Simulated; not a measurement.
# As2Eu2Be2, PBE: a self-consistent calculation at fixed positions

Program: an electronic-structure code (development build), plane waves with its own PAW datasets. The cell is disordered. It was generated, and needn't be a real material.

## Input

Lengths are in Å, energies in eV and positions fractional. Keys for the starting density, mixing and convergence are left out.

```yaml
crystal:
  lattice:
    - [5.299859, -1.096572, -1.253644]
    - [-0.463372, 5.717925, 0.304885]
    - [-0.402024, 0.639192, 5.055923]
  atoms:
    - { symbol: As, position: [0.111027, 0.477813, 0.817196] }
    - { symbol: As, position: [0.611675, 0.641788, 0.888978] }
    - { symbol: Eu, position: [0.466031, 0.286984, 0.367939] }
    - { symbol: Eu, position: [0.873933, 0.888757, 0.436714] }
    - { symbol: Be, position: [0.00546, 0.467548, 0.31552] }
    - { symbol: Be, position: [0.724279, 0.243933, 0.962792] }
kpoints:
  mp_grid: { grid: [4, 4, 4], shift: [0.5, 0.0, 0.5] }
magnetization:
  spin_polarized: false
scf:
  occupations: { method: fermi_dirac }
  lower_state_search: "off"
hamiltonian:
  pseudopotentials: { kind: paw }
  xc: pbe
basis:
  ecutwfc: 420
```

## Result

- Free energy: -27417.2024 eV per cell, -4569.5337 eV per atom (its zero depends on the PAW datasets)
- Energy extrapolated to zero smearing: -27416.3710 eV per cell
- Valence electrons: 68
- k-points at the start of the run: 32
- Spin: not polarised

Electrons near each atom are the smooth valence density's integral over a sphere (radii in Å: As 1.40, Eu 1.40, Be 1.31). The spheres may overlap, only waves up to 11 Å⁻¹ are summed, and the values aren't ionic charges.

| Atom | Electrons |
|---|---|
| As 1 | 13.99 |
| As 2 | 13.98 |
| Eu 3 | 14.79 |
| Eu 4 | 14.77 |
| Be 5 | 1.65 |
| Be 6 | 1.70 |

Long-wave Fourier components of the smooth valence density, as its integral over the cell times exp(-iG·r), in electrons:

| h k l | d, Å | Re | Im |
|---|---|---|---|
| 0 1 0 | 5.478 | -15.2 | 2.10 |
| 1 0 0 | 5.100 | -2.57 | 8.13 |
| 0 0 1 | 4.814 | -5.30 | 3.96 |
| 1 -1 0 | 4.289 | 19.2 | 1.42 |
| 1 0 -1 | 4.145 | -7.03 | -9.42 |
| 1 -1 -1 | 3.878 | 7.21 | 18.4 |
| 0 1 1 | 3.811 | -25.7 | -9.50 |
| 0 1 -1 | 3.448 | -5.96 | 20.8 |
| 1 1 0 | 3.349 | -8.27 | 16.0 |
| 1 0 1 | 3.086 | -0.20 | 3.79 |
| 1 1 -1 | 2.929 | -15.8 | -12.5 |
| 1 -1 1 | 2.789 | -19.7 | 3.03 |
| 0 2 0 | 2.739 | 0.30 | 6.23 |
| 1 -2 0 | 2.702 | 15.0 | -15.8 |

This state isn't known to be the ground state.
